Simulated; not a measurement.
# Ti2Cl4, PBE0: a self-consistent calculation at fixed positions

Program: an electronic-structure code (development build), plane waves with its own PAW datasets. The cell is a known structure type with other elements put in, at an estimated volume. It was generated, and needn't be a real material.

## Input

Lengths are in Å, energies in eV and positions fractional. Keys for the starting density, mixing and convergence are left out.

```yaml
crystal:
  lattice:
    - [6.63131, 0.0, 0.0]
    - [0.0, 5.966276, 0.0]
    - [0.0, 0.0, 3.485419]
  atoms:
    - { symbol: Ti, position: [0.0, 0.0, 0.0], spin: 1.0 }
    - { symbol: Ti, position: [0.5, 0.5, 0.5], spin: 1.0 }
    - { symbol: Cl, position: [0.359, 0.27, 0.0] }
    - { symbol: Cl, position: [0.641, 0.73, 0.0] }
    - { symbol: Cl, position: [0.859, 0.23, 0.5] }
    - { symbol: Cl, position: [0.141, 0.77, 0.5] }
kpoints:
  mp_grid: { grid: [3, 3, 5], shift: [0, 0, 0] }
magnetization:
  spin_polarized: true
scf:
  occupations: { method: fermi_dirac }
hamiltonian:
  pseudopotentials: { kind: paw }
  xc: pbe0
basis:
  ecutwfc: 420
```

## Result

- Free energy: -9329.7087 eV per cell, -1554.9515 eV per atom (its zero depends on the PAW datasets)
- Energy extrapolated to zero smearing: -9329.7087 eV per cell
- Valence electrons: 52
- k-points at the start of the run: 12
- Spin: collinear
- Total spin moment of the cell: about 4.0 μB

Electrons near each atom are the smooth valence density's integral over a sphere (radii in Å: Ti 1.40, Cl 1.28). The spheres may overlap, only waves up to 11 Å⁻¹ are summed, and the values aren't ionic charges. The spin moments are the program's own, from other spheres that don't overlap.

| Atom | Electrons | Spin moment, μB |
|---|---|---|
| Ti 1 | 10.86 | 1.49 |
| Ti 2 | 10.86 | 1.49 |
| Cl 3 | 6.34 | 0.01 |
| Cl 4 | 6.34 | 0.01 |
| Cl 5 | 6.34 | 0.01 |
| Cl 6 | 6.34 | 0.01 |

Long-wave Fourier components of the smooth valence density, as its integral over the cell times exp(-iG·r), in electrons:

| h k l | d, Å | Re | Im |
|---|---|---|---|
| 1 1 0 | 4.435 | 20.0 | 0.00 |
| 1 -1 0 | 4.435 | 20.0 | 0.00 |
| 2 0 0 | 3.316 | 12.6 | 0.00 |
| 1 0 1 | 3.085 | 5.51 | 0.00 |
| 1 0 -1 | 3.085 | 5.51 | 0.00 |
| 0 1 1 | 3.010 | 12.8 | 0.00 |
| 0 1 -1 | 3.010 | 12.8 | 0.00 |
| 0 2 0 | 2.983 | 1.23 | 0.00 |
| 2 1 0 | 2.898 | 13.1 | 0.00 |
| 2 -1 0 | 2.898 | -13.1 | 0.00 |
| 1 1 1 | 2.740 | -9.32 | 0.00 |
| 1 1 -1 | 2.740 | -9.32 | 0.00 |
| 1 -1 1 | 2.740 | 9.32 | 0.00 |
| 1 -1 -1 | 2.740 | 9.32 | 0.00 |

This state isn't known to be the ground state.
